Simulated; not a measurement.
# Pr4Cu2, r2SCAN: a self-consistent calculation at fixed positions

Program: an electronic-structure code (development build), plane waves with its own PAW datasets. The cell is a known structure type with other elements put in, at an estimated volume. It was generated, and needn't be a real material.

## Input

Lengths are in Å, energies in eV and positions fractional. Keys for the starting density, mixing and convergence are left out.

```yaml
crystal:
  lattice:
    - [0.0, 0.0, 5.632487]
    - [3.658129, -3.658129, 2.816244]
    - [3.658129, 3.658129, -2.816244]
  atoms:
    - { symbol: Pr, position: [0.6585, 0.5, 0.817] }
    - { symbol: Pr, position: [0.1585, 0.183, 0.5] }
    - { symbol: Pr, position: [0.3415, 0.5, 0.183] }
    - { symbol: Pr, position: [0.8415, 0.817, 0.5] }
    - { symbol: Cu, position: [0.25, 0.0, 0.0] }
    - { symbol: Cu, position: [0.75, 0.0, 0.0] }
kpoints:
  mp_grid: { grid: [4, 4, 4], shift: [0.0, 0.0, 0.0] }
magnetization:
  spin_polarized: false
scf:
  occupations: { method: fermi_dirac }
  lower_state_search: standard
hamiltonian:
  pseudopotentials: { kind: paw }
  xc: r2scan
basis:
  ecutwfc: 500
```

## Result

- Free energy: -41052.4255 eV per cell, -6842.0709 eV per atom (its zero depends on the PAW datasets)
- Energy extrapolated to zero smearing: -41051.8902 eV per cell
- Valence electrons: 90
- k-points at the start of the run: 36 (the crystal's symmetry wasn't imposed)
- Spin: not polarised

Electrons near each atom are the smooth valence density's integral over a sphere (radii in Å: Pr 1.40, Cu 1.40). The spheres may overlap, only waves up to 11 Å⁻¹ are summed, and the values aren't ionic charges.

| Atom | Electrons |
|---|---|
| Pr 1 | 10.47 |
| Pr 2 | 10.47 |
| Pr 3 | 10.47 |
| Pr 4 | 10.47 |
| Cu 5 | 18.48 |
| Cu 6 | 18.48 |

Long-wave Fourier components of the smooth valence density, as its integral over the cell times exp(-iG·r), in electrons:

| h k l | d, Å | Re | Im |
|---|---|---|---|
| 0 0 1 | 5.173 | 23.3 | 0.00 |
| 0 1 0 | 5.173 | 23.3 | 0.00 |
| 0 1 1 | 3.658 | 20.0 | 0.00 |
| 0 1 -1 | 3.658 | 20.0 | 0.00 |
| 1 1 -2 | 2.829 | -15.5 | 0.00 |
| 1 2 -1 | 2.829 | 15.5 | 0.00 |
| 1 0 -2 | 2.829 | 15.5 | 0.00 |
| 1 2 0 | 2.829 | -15.5 | 0.00 |
| 1 1 1 | 2.829 | 15.5 | 0.00 |
| 1 -1 -1 | 2.829 | -15.5 | 0.00 |
| 1 0 1 | 2.829 | -15.5 | 0.00 |
| 1 -1 0 | 2.829 | 15.5 | 0.00 |
| 2 1 -1 | 2.816 | -8.23 | 0.00 |
| 0 0 2 | 2.587 | 30.0 | 0.00 |

This state isn't known to be the ground state.
